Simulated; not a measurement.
# CuBa, PBE: a self-consistent calculation at fixed positions

Program: an electronic-structure code (development build), plane waves with its own PAW datasets. The system is an isolated atom, molecule or cluster in a periodic box.

## Input

Lengths are in Å, energies in eV and positions fractional. Keys for the starting density, mixing and convergence are left out.

```yaml
crystal:
  lattice:
    - [7.613509, 0.0, 0.0]
    - [0.0, 10.66611, 0.0]
    - [0.0, 0.0, 11.670612]
  atoms:
    - { symbol: Cu, position: [0.667614, 0.426117, 0.596154] }
    - { symbol: Ba, position: [0.761572, 0.615848, 0.891253] }
kpoints:
  mp_grid: { grid: [1, 1, 1], shift: [0.0, 0.0, 0.0] }
magnetization:
  spin_polarized: false
scf:
  occupations: { method: fermi_dirac }
  lower_state_search: "off"
hamiltonian:
  pseudopotentials: { kind: paw }
  xc: pbe
basis:
  ecutwfc: 420
```

## Result

- Free energy: -12570.6562 eV per cell, -6285.3281 eV per atom (its zero depends on the PAW datasets)
- Energy extrapolated to zero smearing: -12570.5772 eV per cell
- Valence electrons: 29
- k-points at the start of the run: 1
- Spin: not polarised

Electrons near each atom are the smooth valence density's integral over a sphere (radii in Å: Cu 1.40, Ba 1.40). The spheres may overlap, only waves up to 11 Å⁻¹ are summed, and the values aren't ionic charges.

| Atom | Electrons |
|---|---|
| Cu 1 | 17.99 |
| Ba 2 | 7.21 |

Long-wave Fourier components of the smooth valence density, as its integral over the cell times exp(-iG·r), in electrons:

| h k l | d, Å | Re | Im |
|---|---|---|---|
| 0 0 1 | 11.671 | -8.70 | 16.3 |
| 0 1 0 | 10.666 | -23.3 | -2.63 |
| 0 1 1 | 7.873 | 10.3 | -2.32 |
| 0 1 -1 | 7.873 | 7.56 | 24.0 |
| 1 0 0 | 7.614 | -8.50 | 23.5 |
| 1 0 1 | 6.377 | -5.74 | -12.1 |
| 1 0 -1 | 6.377 | 21.0 | -2.59 |
| 1 1 0 | 6.197 | 9.80 | -14.9 |
| 1 -1 0 | 6.197 | 5.22 | -23.4 |
| 0 0 2 | 5.835 | 7.56 | -9.80 |
| 1 1 1 | 5.473 | -7.03 | 9.84 |
| 1 1 -1 | 5.473 | -24.0 | -0.83 |
| 1 -1 1 | 5.473 | 15.5 | 13.4 |
| 1 -1 -1 | 5.473 | -11.0 | 7.26 |

This state isn't known to be the ground state.
